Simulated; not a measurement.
# Hg2La, r2SCAN: a self-consistent calculation at fixed positions

Program: an electronic-structure code (development build), plane waves with its own PAW datasets. The cell is strained, with displaced atoms. It was generated, and needn't be a real material.

## Input

Lengths are in Å, energies in eV and positions fractional. Keys for the starting density, mixing and convergence are left out.

```yaml
crystal:
  lattice:
    - [5.113272, 0.025611, 0.034915]
    - [-2.534456, 4.397177, -0.022447]
    - [0.025694, -0.00424, 3.767828]
  atoms:
    - { symbol: Hg, position: [0.34856, 0.657147, 0.440065] }
    - { symbol: Hg, position: [0.661879, 0.347327, 0.53698] }
    - { symbol: La, position: [0.018018, 0.015593, 0.003406] }
kpoints:
  mp_grid: { grid: [4, 4, 5], shift: [0.5, 0.0, 0.5] }
magnetization:
  spin_polarized: false
scf:
  occupations: { method: fermi_dirac }
  lower_state_search: "off"
hamiltonian:
  pseudopotentials: { kind: paw }
  xc: r2scan
basis:
  ecutwfc: 500
```

## Result

- Free energy: -33921.9187 eV per cell, -11307.3062 eV per atom (its zero depends on the PAW datasets)
- Energy extrapolated to zero smearing: -33921.8742 eV per cell
- Valence electrons: 51
- k-points at the start of the run: 40
- Spin: not polarised

Electrons near each atom are the smooth valence density's integral over a sphere (radii in Å: Hg 1.40, La 1.40). The spheres may overlap, only waves up to 11 Å⁻¹ are summed, and the values aren't ionic charges.

| Atom | Electrons |
|---|---|
| Hg 1 | 18.65 |
| Hg 2 | 18.65 |
| La 3 | 8.11 |

Long-wave Fourier components of the smooth valence density, as its integral over the cell times exp(-iG·r), in electrons:

| h k l | d, Å | Re | Im |
|---|---|---|---|
| 1 0 0 | 4.443 | -11.2 | -0.17 |
| 0 1 0 | 4.410 | -11.4 | -0.39 |
| 1 -1 0 | 4.404 | -5.55 | 0.13 |
| 0 0 1 | 3.768 | -22.6 | -2.15 |
| 1 0 1 | 2.889 | 10.3 | -0.23 |
| 1 -1 1 | 2.881 | 19.0 | 0.69 |
| 0 1 -1 | 2.868 | 10.5 | -0.86 |
| 0 1 1 | 2.861 | 22.4 | 0.68 |
| 1 0 -1 | 2.858 | 22.1 | -2.28 |
| 1 -1 -1 | 2.845 | 5.48 | -0.15 |
| 1 1 0 | 2.560 | 24.2 | -1.61 |
| 2 -1 0 | 2.556 | 23.8 | -1.45 |
| 1 -2 0 | 2.538 | 23.6 | 0.14 |
| 2 0 0 | 2.221 | -4.96 | -0.01 |

This state isn't known to be the ground state.
